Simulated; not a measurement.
# OsHf, r2SCAN with spin-orbit coupling: a self-consistent calculation at fixed positions

Program: an electronic-structure code (development build), plane waves with its own PAW datasets. The cell matches entry 1523505 of the Crystallography Open Database, at 1.046 times its volume per atom.

## Input

Lengths are in Å, energies in eV and positions fractional. Keys for the starting density, mixing and convergence are left out.

```yaml
crystal:
  lattice:
    - [3.288374, 0.0, 0.0]
    - [0.0, 3.288374, 0.0]
    - [0.0, 0.0, 3.288374]
  atoms:
    - { symbol: Os, position: [0.5, 0.5, 0.5] }
    - { symbol: Hf, position: [0.0, 0.0, 0.0] }
kpoints:
  mp_grid: { grid: [6, 6, 6], shift: [0.0, 0.0, 0.0] }
magnetization:
  noncollinear: true
  spin_orbit: true
scf:
  occupations: { method: methfessel_paxton, width: 0.1265 }
hamiltonian:
  pseudopotentials: { kind: paw_fr }
  xc: r2scan
basis:
  ecutwfc: 500
```

## Result

- Free energy: -27081.9847 eV per cell, -13540.9924 eV per atom (its zero depends on the PAW datasets)
- Energy extrapolated to zero smearing: -27081.9847 eV per cell
- Valence electrons: 42
- k-points at the start of the run: 20
- Spin: spinor wavefunctions, with every site's spin moment under 0.01 μB

Electrons near each atom are the smooth valence density's integral over a sphere (radii in Å: Os 1.40, Hf 1.40). The spheres may overlap, only waves up to 11 Å⁻¹ are summed, and the values aren't ionic charges.

| Atom | Electrons |
|---|---|
| Os 1 | 14.86 |
| Hf 2 | 24.10 |

Long-wave Fourier components of the smooth valence density, as its integral over the cell times exp(-iG·r), in electrons:

| h k l | d, Å | Re | Im |
|---|---|---|---|
| 0 0 1 | 3.288 | 8.47 | 0.00 |
| 0 1 0 | 3.288 | 8.47 | 0.00 |
| 1 0 0 | 3.288 | 8.47 | 0.00 |
| 0 1 1 | 2.325 | 20.7 | 0.00 |
| 0 1 -1 | 2.325 | 20.7 | 0.00 |
| 1 0 1 | 2.325 | 20.7 | 0.00 |
| 1 0 -1 | 2.325 | 20.7 | 0.00 |
| 1 1 0 | 2.325 | 20.7 | 0.00 |
| 1 -1 0 | 2.325 | 20.7 | 0.00 |
| 1 1 1 | 1.899 | 6.87 | 0.00 |
| 1 1 -1 | 1.899 | 6.87 | 0.00 |
| 1 -1 1 | 1.899 | 6.87 | 0.00 |
| 1 -1 -1 | 1.899 | 6.87 | 0.00 |
| 0 0 2 | 1.644 | 12.5 | 0.00 |

This state isn't known to be the ground state.
